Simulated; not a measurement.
# O2Nd2Cl2, r2SCAN: a self-consistent calculation at fixed positions

Program: an electronic-structure code (development build), plane waves with its own PAW datasets. The cell is a known structure type with other elements put in, at an estimated volume. It was generated, and needn't be a real material.

## Input

Lengths are in Å, energies in eV and positions fractional. Keys for the starting density, mixing and convergence are left out.

```yaml
crystal:
  lattice:
    - [3.881819, 0.0, 0.0]
    - [0.0, 3.881819, 0.0]
    - [0.0, 0.0, 6.555208]
  atoms:
    - { symbol: O, position: [0.0, 0.0, 0.0] }
    - { symbol: O, position: [0.5, 0.5, 0.0] }
    - { symbol: Nd, position: [0.0, 0.5, 0.17] }
    - { symbol: Nd, position: [0.5, 0.0, 0.83] }
    - { symbol: Cl, position: [0.0, 0.5, 0.63] }
    - { symbol: Cl, position: [0.5, 0.0, 0.37] }
kpoints:
  mp_grid: { grid: [5, 5, 3], shift: [0.5, 0.5, 0.5] }
magnetization:
  spin_polarized: false
scf:
  occupations: { method: fermi_dirac }
hamiltonian:
  pseudopotentials: { kind: paw }
  xc: r2scan
basis:
  ecutwfc: 500
```

## Result

- Free energy: -18003.4814 eV per cell, -3000.5802 eV per atom (its zero depends on the PAW datasets)
- Energy extrapolated to zero smearing: -18003.1324 eV per cell
- Valence electrons: 54
- k-points at the start of the run: 38 (the crystal's symmetry wasn't imposed)
- Spin: not polarised

Electrons near each atom are the smooth valence density's integral over a sphere (radii in Å: O 0.95, Nd 1.40, Cl 1.28). The spheres may overlap, only waves up to 11 Å⁻¹ are summed, and the values aren't ionic charges.

| Atom | Electrons |
|---|---|
| O 1 | 5.84 |
| O 2 | 5.84 |
| Nd 3 | 11.71 |
| Nd 4 | 11.71 |
| Cl 5 | 6.31 |
| Cl 6 | 6.31 |

Long-wave Fourier components of the smooth valence density, as its integral over the cell times exp(-iG·r), in electrons:

| h k l | d, Å | Re | Im |
|---|---|---|---|
| 0 0 1 | 6.555 | 14.2 | 0.00 |
| 0 1 1 | 3.340 | 0.00 | 7.08 |
| 0 1 -1 | 3.340 | 0.00 | -7.08 |
| 1 0 1 | 3.340 | 0.00 | -7.08 |
| 1 0 -1 | 3.340 | 0.00 | 7.08 |
| 0 0 2 | 3.278 | 1.32 | 0.00 |
| 1 1 0 | 2.745 | -9.24 | 0.00 |
| 1 -1 0 | 2.745 | -9.21 | 0.00 |
| 1 1 1 | 2.532 | 6.74 | 0.00 |
| 1 1 -1 | 2.532 | 6.74 | 0.00 |
| 1 -1 1 | 2.532 | 6.76 | 0.00 |
| 1 -1 -1 | 2.532 | 6.77 | 0.00 |
| 0 1 2 | 2.504 | 0.00 | 13.7 |
| 0 1 -2 | 2.504 | 0.00 | -13.7 |

This state isn't known to be the ground state.
